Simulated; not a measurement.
# Ba2CoO6W, PBE: a self-consistent calculation at fixed positions

Program: an electronic-structure code (development build), plane waves with its own PAW datasets. The cell is a slab in vacuum. It was generated, and needn't be a real material.

## Input

Lengths are in Å, energies in eV and positions fractional. Keys for the starting density, mixing and convergence are left out.

```yaml
crystal:
  lattice:
    - [5.771338, 0.0, 0.0]
    - [2.911061, 5.162446, 0.0]
    - [0.0, 0.0, 13.646977]
  atoms:
    - { symbol: Ba, position: [0.449635, 0.455027, 0.227499] }
    - { symbol: Ba, position: [0.748723, 0.829192, 0.0316] }
    - { symbol: Co, position: [0.166936, 0.115489, 0.133181] }
    - { symbol: O, position: [0.267993, 0.305348, 0.042438] }
    - { symbol: O, position: [0.968303, 0.421359, 0.234164] }
    - { symbol: O, position: [0.961965, 0.924835, 0.229127] }
    - { symbol: O, position: [0.31515, 0.761574, 0.040921] }
    - { symbol: O, position: [0.428889, 0.9653, 0.221209] }
    - { symbol: O, position: [0.788584, 0.265007, 0.028902] }
    - { symbol: W, position: [0.763483, 0.778325, 0.313203] }
kpoints:
  mp_grid: { grid: [4, 4, 1], shift: [0.5, 0.0, 0.0] }
magnetization:
  spin_polarized: false
scf:
  occupations: { method: methfessel_paxton, width: 0.0876 }
  lower_state_search: "off"
hamiltonian:
  pseudopotentials: { kind: paw }
  xc: pbe
basis:
  ecutwfc: 420
```

## Result

- Free energy: -30806.8107 eV per cell, -3080.6811 eV per atom (its zero depends on the PAW datasets)
- Energy extrapolated to zero smearing: -30806.8097 eV per cell
- Valence electrons: 87
- k-points at the start of the run: 8
- Spin: not polarised

Electrons near each atom are the smooth valence density's integral over a sphere (radii in Å: Ba 1.40, Co 1.39, O 0.95, W 1.40). The spheres may overlap, only waves up to 11 Å⁻¹ are summed, and the values aren't ionic charges.

| Atom | Electrons |
|---|---|
| Ba 1 | 7.33 |
| Ba 2 | 7.32 |
| Co 3 | 16.81 |
| O 4 | 5.40 |
| O 5 | 5.50 |
| O 6 | 5.48 |
| O 7 | 5.35 |
| O 8 | 5.61 |
| O 9 | 5.32 |
| W 10 | 12.06 |

Long-wave Fourier components of the smooth valence density, as its integral over the cell times exp(-iG·r), in electrons:

| h k l | d, Å | Re | Im |
|---|---|---|---|
| 0 0 1 | 13.647 | 36.4 | -57.6 |
| 0 0 2 | 6.824 | -11.2 | -24.9 |
| 0 1 0 | 5.162 | 13.4 | 0.38 |
| 1 1 0 | 5.048 | -12.8 | -10.5 |
| 1 0 0 | 5.027 | 6.54 | -3.12 |
| 0 1 1 | 4.829 | 9.52 | -19.6 |
| 0 1 -1 | 4.829 | 6.09 | -0.86 |
| 1 1 1 | 4.735 | -5.91 | 1.18 |
| 1 1 -1 | 4.735 | 9.56 | -20.6 |
| 1 0 1 | 4.717 | 0.26 | -17.6 |
| 1 0 -1 | 4.717 | 4.81 | -6.08 |
| 0 0 3 | 4.549 | 5.98 | 1.54 |
| 0 1 2 | 4.117 | -16.9 | -15.2 |
| 0 1 -2 | 4.117 | 14.3 | 4.71 |

This state isn't known to be the ground state.
